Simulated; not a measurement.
# Ge2Co2As2F2, r2SCAN +U: a self-consistent calculation at fixed positions

Program: an electronic-structure code (development build), plane waves with its own PAW datasets. The cell is a known structure type with other elements put in, then strained and with its atoms displaced. It was generated, and needn't be a real material.

## Input

Lengths are in Å, energies in eV and positions fractional. Keys for the starting density, mixing and convergence are left out.

```yaml
crystal:
  lattice:
    - [3.748732, -0.07967, 0.007855]
    - [-0.07967, 3.738216, -0.017503]
    - [0.016376, -0.036489, 7.891246]
  atoms:
    - { symbol: Ge, position: [0.229676, 0.223288, 0.134277] }
    - { symbol: Ge, position: [0.754228, 0.738144, 0.861478] }
    - { symbol: Co, position: [0.763346, 0.247934, 0.508191], spin: 3.0 }
    - { symbol: Co, position: [0.232877, 0.754627, 0.485802], spin: -3.0 }
    - { symbol: As, position: [0.25389, 0.219144, 0.65063] }
    - { symbol: As, position: [0.732108, 0.718794, 0.335737] }
    - { symbol: F, position: [0.744517, 0.260516, 0.983241] }
    - { symbol: F, position: [0.243826, 0.70115, 0.992049] }
kpoints:
  mp_grid: { grid: [5, 5, 3], shift: [0.5, 0.0, 0.0] }
magnetization:
  spin_polarized: true
scf:
  occupations: { method: fermi_dirac }
hamiltonian:
  pseudopotentials: { kind: paw }
  xc: r2scan
  hubbard:
    projectors: all-electron-ortho-atomic
    sites: [{ species: Co, l: d, u_eff: 5.24 }]
basis:
  ecutwfc: 500
```

## Result

- Free energy: -30208.9927 eV per cell, -3776.1241 eV per atom (its zero depends on the PAW datasets)
- Energy extrapolated to zero smearing: -30208.9654 eV per cell
- Valence electrons: 106
- k-points at the start of the run: 38
- Spin: collinear
- Total spin moment of the cell: about 0.0 μB

Electrons near each atom are the smooth valence density's integral over a sphere (radii in Å: Ge 1.40, Co 1.39, As 1.40, F 0.96). The spheres may overlap, only waves up to 11 Å⁻¹ are summed, and the values aren't ionic charges. The spin moments are the program's own, from other spheres that don't overlap.

| Atom | Electrons | Spin moment, μB |
|---|---|---|
| Ge 1 | 12.55 | 0.00 |
| Ge 2 | 12.68 | 0.00 |
| Co 3 | 17.27 | 1.75 |
| Co 4 | 17.29 | -1.73 |
| As 5 | 14.79 | 0.00 |
| As 6 | 14.63 | 0.01 |
| F 7 | 6.80 | 0.00 |
| F 8 | 6.80 | 0.01 |

Long-wave Fourier components of the smooth valence density, as its integral over the cell times exp(-iG·r), in electrons:

| h k l | d, Å | Re | Im |
|---|---|---|---|
| 0 0 1 | 7.891 | -17.3 | 0.00 |
| 0 0 2 | 3.946 | 27.1 | 1.99 |
| 1 0 0 | 3.746 | 2.75 | 0.05 |
| 0 1 0 | 3.736 | -0.60 | -0.15 |
| 1 0 1 | 3.389 | -0.16 | 0.57 |
| 0 1 -1 | 3.388 | -6.92 | -1.08 |
| 1 0 -1 | 3.379 | -1.28 | 0.59 |
| 0 1 1 | 3.364 | 2.60 | 1.97 |
| 0 1 -2 | 2.725 | 36.3 | 3.46 |
| 1 0 2 | 2.722 | -29.5 | -3.39 |
| 1 0 -2 | 2.711 | 34.7 | -0.39 |
| 1 -1 0 | 2.703 | 2.69 | -3.71 |
| 0 1 2 | 2.700 | -38.4 | -7.88 |
| 0 0 3 | 2.630 | -10.2 | 2.71 |

This state isn't known to be the ground state.
